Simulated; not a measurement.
# PRb, PBE: a self-consistent calculation at fixed positions

Program: an electronic-structure code (development build), plane waves with its own PAW datasets. The cell is a known structure type with other elements put in, at an estimated volume. It was generated, and needn't be a real material.

## Input

Lengths are in Å, energies in eV and positions fractional. Keys for the starting density, mixing and convergence are left out.

```yaml
crystal:
  lattice:
    - [0.0, 3.180578, 3.180578]
    - [3.180578, 0.0, 3.180578]
    - [3.180578, 3.180578, 0.0]
  atoms:
    - { symbol: P, position: [0.5, 0.5, 0.5] }
    - { symbol: Rb, position: [0.0, 0.0, 0.0] }
kpoints:
  mp_grid: { grid: [5, 5, 5], shift: [0.0, 0.0, 0.0] }
magnetization:
  spin_polarized: false
scf:
  occupations: { method: methfessel_paxton, width: 0.0117 }
  lower_state_search: "off"
hamiltonian:
  pseudopotentials: { kind: paw }
  xc: pbe
basis:
  ecutwfc: 420
```

## Result

- Free energy: -4021.1132 eV per cell, -2010.5566 eV per atom (its zero depends on the PAW datasets)
- Energy extrapolated to zero smearing: -4021.1129 eV per cell
- Valence electrons: 14
- k-points at the start of the run: 10
- Spin: not polarised

Electrons near each atom are the smooth valence density's integral over a sphere (radii in Å: P 1.39, Rb 1.40). The spheres may overlap, only waves up to 11 Å⁻¹ are summed, and the values aren't ionic charges.

| Atom | Electrons |
|---|---|
| P 1 | 4.04 |
| Rb 2 | 7.52 |

Long-wave Fourier components of the smooth valence density, as its integral over the cell times exp(-iG·r), in electrons:

| h k l | d, Å | Re | Im |
|---|---|---|---|
| 0 1 0 | 3.673 | 2.68 | 0.00 |
| 1 0 0 | 3.673 | 2.68 | 0.00 |
| 0 0 1 | 3.673 | 2.68 | 0.00 |
| 1 1 1 | 3.673 | 2.68 | 0.00 |
| 0 1 1 | 3.181 | 6.44 | 0.00 |
| 1 0 1 | 3.181 | 6.44 | 0.00 |
| 1 1 0 | 3.181 | 6.44 | 0.00 |
| 0 1 -1 | 2.249 | 3.15 | 0.00 |
| 1 0 -1 | 2.249 | 3.15 | 0.00 |
| 1 -1 0 | 2.249 | 3.15 | 0.00 |
| 1 1 2 | 2.249 | 3.15 | 0.00 |
| 1 2 1 | 2.249 | 3.15 | 0.00 |
| 2 1 1 | 2.249 | 3.15 | 0.00 |
| 1 -1 1 | 1.918 | 1.41 | 0.00 |

This state isn't known to be the ground state.
